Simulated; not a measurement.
# Rh3S, a composed functional: a self-consistent calculation at fixed positions

Program: an electronic-structure code (development build), plane waves with its own PAW datasets. The cell is a known structure type with other elements put in, at an estimated volume. It was generated, and needn't be a real material.

## Input

Lengths are in Å, energies in eV and positions fractional. Keys for the starting density, mixing and convergence are left out.

```yaml
crystal:
  lattice:
    - [3.86047185, 0.0, 0.0]
    - [0.0, 3.86047185, 0.0]
    - [0.0, 0.0, 3.86047185]
  atoms:
    - { symbol: Rh, position: [0.0, 0.5, 0.5] }
    - { symbol: Rh, position: [0.5, 0.0, 0.5] }
    - { symbol: Rh, position: [0.5, 0.5, 0.0] }
    - { symbol: S, position: [0.0, 0.0, 0.0] }
kpoints:
  mp_grid: { grid: [5, 5, 5], shift: [0.5, 0.5, 0.5] }
magnetization:
  spin_polarized: false
scf:
  occupations: { method: fermi_dirac }
  lower_state_search: "off"
hamiltonian:
  pseudopotentials: { kind: paw }
  xc: { exchange: slater, correlation: lyp }
basis:
  ecutwfc: 420
```

## Result

- Free energy: -19529.4486 eV per cell, -4882.3622 eV per atom (its zero depends on the PAW datasets)
- Energy extrapolated to zero smearing: -19529.3682 eV per cell
- Valence electrons: 57
- k-points at the start of the run: 10
- Spin: not polarised

Electrons near each atom are the smooth valence density's integral over a sphere (radii in Å: Rh 1.40, S 1.32). The spheres may overlap, only waves up to 11 Å⁻¹ are summed, and the values aren't ionic charges.

| Atom | Electrons |
|---|---|
| Rh 1 | 16.27 |
| Rh 2 | 16.27 |
| Rh 3 | 16.27 |
| S 4 | 5.19 |

Long-wave Fourier components of the smooth valence density, as its integral over the cell times exp(-iG·r), in electrons:

| h k l | d, Å | Re | Im |
|---|---|---|---|
| 0 0 1 | 3.861 | -9.21 | 0.00 |
| 0 1 0 | 3.861 | -9.21 | 0.00 |
| 1 0 0 | 3.861 | -9.21 | 0.00 |
| 0 1 1 | 2.730 | -7.69 | 0.00 |
| 0 1 -1 | 2.730 | -7.69 | 0.00 |
| 1 0 1 | 2.730 | -7.69 | 0.00 |
| 1 0 -1 | 2.730 | -7.69 | 0.00 |
| 1 1 0 | 2.730 | -7.69 | 0.00 |
| 1 -1 0 | 2.730 | -7.69 | 0.00 |
| 1 1 1 | 2.229 | 24.4 | 0.00 |
| 1 1 -1 | 2.229 | 24.4 | 0.00 |
| 1 -1 1 | 2.229 | 24.4 | 0.00 |
| 1 -1 -1 | 2.229 | 24.4 | 0.00 |
| 0 0 2 | 1.930 | 19.5 | 0.00 |

This state isn't known to be the ground state.
